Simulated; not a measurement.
# Hg2C4O8, PBE: a self-consistent calculation at fixed positions

Program: an electronic-structure code (development build), plane waves with its own PAW datasets. The cell is a known structure type with other elements put in, then strained and with its atoms displaced. It was generated, and needn't be a real material.

## Input

Lengths are in Å, energies in eV and positions fractional. Keys for the starting density, mixing and convergence are left out.

```yaml
crystal:
  lattice:
    - [-0.113208, 4.109456, 4.093537]
    - [4.155643, -0.087266, 4.067595]
    - [4.059782, 3.987653, 0.008595]
  atoms:
    - { symbol: Hg, position: [0.381356, 0.378199, 0.361157] }
    - { symbol: Hg, position: [0.618796, 0.586879, 0.643314] }
    - { symbol: C, position: [0.003142, 0.01512, 0.994241] }
    - { symbol: C, position: [0.473232, 0.007225, 0.98655] }
    - { symbol: C, position: [0.981468, 0.00433, 0.50979] }
    - { symbol: C, position: [0.997553, 0.491942, 0.000978] }
    - { symbol: O, position: [0.211542, 0.193983, 0.256217] }
    - { symbol: O, position: [0.178969, 0.787246, 0.771223] }
    - { symbol: O, position: [0.216445, 0.2233, 0.812119] }
    - { symbol: O, position: [0.760765, 0.211254, 0.755154] }
    - { symbol: O, position: [0.78823, 0.235041, 0.245433] }
    - { symbol: O, position: [0.743327, 0.793146, 0.781802] }
    - { symbol: O, position: [0.211703, 0.842666, 0.215623] }
    - { symbol: O, position: [0.779826, 0.778111, 0.194583] }
kpoints:
  mp_grid: { grid: [4, 4, 4], shift: [0.5, 0.5, 0.5] }
magnetization:
  spin_polarized: false
scf:
  occupations: { method: fermi_dirac }
  lower_state_search: "off"
hamiltonian:
  pseudopotentials: { kind: paw }
  xc: pbe
basis:
  ecutwfc: 420
```

## Result

- Free energy: -33131.4981 eV per cell, -2366.5356 eV per atom (its zero depends on the PAW datasets)
- Energy extrapolated to zero smearing: -33131.4101 eV per cell
- Valence electrons: 104
- k-points at the start of the run: 32
- Spin: not polarised

Electrons near each atom are the smooth valence density's integral over a sphere (radii in Å: Hg 1.40, C 1.06, O 0.95). The spheres may overlap, only waves up to 11 Å⁻¹ are summed, and the values aren't ionic charges.

| Atom | Electrons |
|---|---|
| Hg 1 | 18.85 |
| Hg 2 | 19.15 |
| C 3 | 3.28 |
| C 4 | 3.27 |
| C 5 | 3.27 |
| C 6 | 3.12 |
| O 7 | 5.56 |
| O 8 | 5.51 |
| O 9 | 5.60 |
| O 10 | 5.67 |
| O 11 | 5.58 |
| O 12 | 5.52 |
| O 13 | 5.56 |
| O 14 | 5.49 |

Long-wave Fourier components of the smooth valence density, as its integral over the cell times exp(-iG·r), in electrons:

| h k l | d, Å | Re | Im |
|---|---|---|---|
| 1 0 0 | 4.845 | -9.62 | 0.65 |
| 0 1 0 | 4.804 | -8.72 | -4.15 |
| 1 1 1 | 4.673 | 7.81 | 0.78 |
| 0 0 1 | 4.659 | -7.60 | 0.65 |
| 0 1 1 | 4.160 | 1.35 | 1.10 |
| 1 0 1 | 4.088 | -1.50 | -2.19 |
| 1 1 0 | 4.076 | 6.07 | -2.13 |
| 1 -1 0 | 2.993 | 27.1 | -4.76 |
| 1 0 -1 | 2.917 | 26.1 | 0.54 |
| 1 2 1 | 2.906 | -27.1 | -4.82 |
| 2 1 1 | 2.899 | -26.3 | -0.91 |
| 0 1 -1 | 2.875 | 25.5 | 5.14 |
| 1 1 2 | 2.845 | -25.6 | -3.57 |
| 1 -1 -1 | 2.540 | -14.0 | 1.28 |

This state isn't known to be the ground state.
